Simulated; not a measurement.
# Fe4H4Tm2, PBE: a self-consistent calculation at fixed positions

Program: an electronic-structure code (development build), plane waves with its own PAW datasets. The cell is a known structure type with other elements put in, at an estimated volume. It was generated, and needn't be a real material.

## Input

Lengths are in Å, energies in eV and positions fractional. Keys for the starting density, mixing and convergence are left out.

```yaml
crystal:
  lattice:
    - [0.0, 3.55176558, 0.0]
    - [7.10353116, 0.0, 0.0]
    - [1.7758833, 1.7758833, -4.7306245]
  atoms:
    - { symbol: Fe, position: [0.75, 0.125, 0.5] }
    - { symbol: Fe, position: [0.75, 0.625, 0.5] }
    - { symbol: Fe, position: [0.25, 0.375, 0.5] }
    - { symbol: Fe, position: [0.25, 0.875, 0.5] }
    - { symbol: H, position: [0.375, 0.1875, 0.25] }
    - { symbol: H, position: [0.375, 0.6875, 0.25] }
    - { symbol: H, position: [0.625, 0.3125, 0.75] }
    - { symbol: H, position: [0.625, 0.8125, 0.75] }
    - { symbol: Tm, position: [0.0, 0.0, 0.0] }
    - { symbol: Tm, position: [0.0, 0.5, 0.0] }
kpoints:
  mp_grid: { grid: [5, 3, 4], shift: [0.5, 0.0, 0.0] }
magnetization:
  spin_polarized: true
scf:
  occupations: { method: fermi_dirac }
hamiltonian:
  pseudopotentials: { kind: paw }
  xc: pbe
basis:
  ecutwfc: 420
```

## Result

- Free energy: -43807.4904 eV per cell, -4380.7490 eV per atom (its zero depends on the PAW datasets)
- Energy extrapolated to zero smearing: -43807.2172 eV per cell
- Valence electrons: 114
- k-points at the start of the run: 31
- Spin: collinear
- Total spin moment of the cell: about 10.7 μB

Electrons near each atom are the smooth valence density's integral over a sphere (radii in Å: Fe 1.40, H 0.66, Tm 1.40). The spheres may overlap, only waves up to 11 Å⁻¹ are summed, and the values aren't ionic charges. The spin moments are the program's own, from other spheres that don't overlap.

| Atom | Electrons | Spin moment, μB |
|---|---|---|
| Fe 1 | 15.64 | 2.04 |
| Fe 2 | 15.64 | 2.04 |
| Fe 3 | 15.64 | 2.04 |
| Fe 4 | 15.64 | 2.04 |
| H 5 | 0.57 | -0.02 |
| H 6 | 0.57 | -0.02 |
| H 7 | 0.57 | -0.02 |
| H 8 | 0.57 | -0.02 |
| Tm 9 | 20.92 | 1.30 |
| Tm 10 | 20.92 | 1.30 |

Long-wave Fourier components of the smooth valence density, as its integral over the cell times exp(-iG·r), in electrons:

| h k l | d, Å | Re | Im |
|---|---|---|---|
| 0 0 1 | 4.731 | -16.9 | 0.00 |
| 0 2 1 | 3.325 | 31.4 | 0.00 |
| 1 0 1 | 3.325 | 31.4 | 0.00 |
| 1 0 0 | 3.325 | 31.4 | 0.00 |
| 0 2 0 | 3.325 | 31.4 | 0.00 |
| 1 2 1 | 2.511 | -10.4 | 0.00 |
| 1 -2 0 | 2.511 | -10.4 | 0.00 |
| 0 0 2 | 2.365 | 63.4 | 0.00 |
| 0 2 2 | 2.358 | 28.1 | 0.00 |
| 1 0 -1 | 2.358 | 28.1 | 0.00 |
| 1 0 2 | 2.358 | 28.1 | 0.00 |
| 0 2 -1 | 2.358 | 28.1 | 0.00 |
| 1 2 2 | 2.218 | 62.4 | 0.00 |
| 1 -2 -1 | 2.218 | 62.4 | 0.00 |

This state isn't known to be the ground state. An open f shell has many self-consistent states, and a run often ends in a higher one.
